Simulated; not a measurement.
# Sm2Sb4Cu2, a composed functional: a self-consistent calculation at fixed positions

Program: an electronic-structure code (development build), plane waves with its own PAW datasets. The cell is a known structure type with other elements put in, then strained and with its atoms displaced. It was generated, and needn't be a real material.

## Input

Lengths are in Å, energies in eV and positions fractional. Keys for the starting density, mixing and convergence are left out.

```yaml
crystal:
  lattice:
    - [4.09109, 0.00775, -0.103299]
    - [0.00775, 4.33462, 0.050004]
    - [-0.242439, 0.117357, 9.946332]
  atoms:
    - { symbol: Sm, position: [0.217604, 0.215593, 0.242285] }
    - { symbol: Sm, position: [0.686642, 0.745149, 0.758317] }
    - { symbol: Sb, position: [0.266388, 0.192042, 0.650147] }
    - { symbol: Sb, position: [0.731139, 0.748618, 0.341307] }
    - { symbol: Sb, position: [0.744015, 0.289907, 0.471796] }
    - { symbol: Sb, position: [0.310962, 0.733959, 0.503513] }
    - { symbol: Cu, position: [0.707803, 0.227024, 0.989036] }
    - { symbol: Cu, position: [0.235322, 0.734078, 0.974922] }
kpoints:
  mp_grid: { grid: [5, 4, 2], shift: [0.5, 0.5, 0.5] }
magnetization:
  spin_polarized: false
scf:
  occupations: { method: fermi_dirac }
  lower_state_search: standard
hamiltonian:
  pseudopotentials: { kind: paw }
  xc: { exchange: r2scan, correlation: pbesol }
basis:
  ecutwfc: 500
```

## Result

- Free energy: -55823.4032 eV per cell, -6977.9254 eV per atom (its zero depends on the PAW datasets)
- Energy extrapolated to zero smearing: -55823.2514 eV per cell
- Valence electrons: 130
- k-points at the start of the run: 20
- Spin: not polarised

Electrons near each atom are the smooth valence density's integral over a sphere (radii in Å: Sm 1.40, Sb 1.40, Cu 1.40). The spheres may overlap, only waves up to 11 Å⁻¹ are summed, and the values aren't ionic charges.

| Atom | Electrons |
|---|---|
| Sm 1 | 13.84 |
| Sm 2 | 13.88 |
| Sb 3 | 13.63 |
| Sb 4 | 13.84 |
| Sb 5 | 13.85 |
| Sb 6 | 13.87 |
| Cu 7 | 18.17 |
| Cu 8 | 18.20 |

Long-wave Fourier components of the smooth valence density, as its integral over the cell times exp(-iG·r), in electrons:

| h k l | d, Å | Re | Im |
|---|---|---|---|
| 0 0 1 | 9.935 | -5.74 | 1.59 |
| 0 0 2 | 4.968 | 23.2 | 11.0 |
| 0 1 0 | 4.334 | 2.91 | 1.38 |
| 1 0 0 | 4.087 | -11.9 | -0.41 |
| 0 1 1 | 4.007 | -5.40 | 0.56 |
| 0 1 -1 | 3.938 | 9.97 | -1.26 |
| 1 0 -1 | 3.848 | 2.07 | 5.82 |
| 1 0 1 | 3.716 | 3.67 | -6.48 |
| 0 0 3 | 3.312 | 26.7 | 7.31 |
| 0 1 2 | 3.304 | -23.4 | -5.60 |
| 1 0 -2 | 3.236 | 16.1 | 0.47 |
| 0 1 -2 | 3.228 | 12.4 | 3.33 |
| 1 0 2 | 3.082 | -23.2 | -0.70 |
| 1 1 0 | 2.980 | 11.7 | -6.38 |

This state isn't known to be the ground state.
